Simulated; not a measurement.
# Sb4As2Sc4, r2SCAN: a self-consistent calculation at fixed positions

Program: an electronic-structure code (development build), plane waves with its own PAW datasets. The cell is a known structure type with other elements put in, at an estimated volume. It was generated, and needn't be a real material.

## Input

Lengths are in Å, energies in eV and positions fractional. Keys for the starting density, mixing and convergence are left out.

```yaml
crystal:
  lattice:
    - [0.0, 3.93746, 0.0]
    - [5.345756, -1.96873, 0.0]
    - [-0.046903, 1.96873, -11.235177]
  atoms:
    - { symbol: Sb, position: [0.9548, 0.7341, 0.8245] }
    - { symbol: Sb, position: [0.0452, 0.2659, 0.1755] }
    - { symbol: Sb, position: [0.8119, 0.2259, 0.6021] }
    - { symbol: Sb, position: [0.1881, 0.7741, 0.3979] }
    - { symbol: As, position: [0.3942, 0.7728, 0.9844] }
    - { symbol: As, position: [0.6058, 0.2272, 0.0156] }
    - { symbol: Sc, position: [0.2114, 0.1852, 0.7624] }
    - { symbol: Sc, position: [0.7886, 0.8148, 0.2376] }
    - { symbol: Sc, position: [0.5937, 0.779, 0.5916] }
    - { symbol: Sc, position: [0.4063, 0.221, 0.4084] }
kpoints:
  mp_grid: { grid: [5, 4, 2], shift: [0.5, 0.0, 0.0] }
magnetization:
  spin_polarized: false
scf:
  occupations: { method: fermi_dirac }
  lower_state_search: "off"
hamiltonian:
  pseudopotentials: { kind: paw }
  xc: r2scan
basis:
  ecutwfc: 500
```

## Result

- Free energy: -44288.5497 eV per cell, -4428.8550 eV per atom (its zero depends on the PAW datasets)
- Energy extrapolated to zero smearing: -44288.4336 eV per cell
- Valence electrons: 134
- k-points at the start of the run: 22
- Spin: not polarised

Electrons near each atom are the smooth valence density's integral over a sphere (radii in Å: Sb 1.40, As 1.40, Sc 1.40). The spheres may overlap, only waves up to 11 Å⁻¹ are summed, and the values aren't ionic charges.

| Atom | Electrons |
|---|---|
| Sb 1 | 13.28 |
| Sb 2 | 13.28 |
| Sb 3 | 13.57 |
| Sb 4 | 13.57 |
| As 5 | 14.03 |
| As 6 | 14.03 |
| Sc 7 | 9.70 |
| Sc 8 | 9.70 |
| Sc 9 | 9.65 |
| Sc 10 | 9.65 |

Long-wave Fourier components of the smooth valence density, as its integral over the cell times exp(-iG·r), in electrons:

| h k l | d, Å | Re | Im |
|---|---|---|---|
| 0 0 1 | 11.235 | 2.85 | 0.00 |
| 0 0 2 | 5.618 | 7.47 | 0.00 |
| 0 1 0 | 5.346 | 15.5 | 0.00 |
| 0 1 -1 | 4.835 | 0.35 | 0.00 |
| 0 1 1 | 4.819 | -5.55 | 0.00 |
| 0 1 -2 | 3.881 | 26.9 | 0.00 |
| 0 1 2 | 3.865 | -25.7 | 0.00 |
| 0 0 3 | 3.745 | 7.54 | 0.00 |
| 1 0 0 | 3.647 | 1.33 | 0.00 |
| 1 -1 1 | 3.647 | 1.33 | 0.00 |
| 1 0 1 | 3.645 | -10.1 | 0.00 |
| 1 -1 0 | 3.645 | -10.1 | 0.00 |
| 1 0 -1 | 3.316 | 0.68 | 0.00 |
| 1 -1 2 | 3.316 | 0.68 | 0.00 |

This state isn't known to be the ground state.
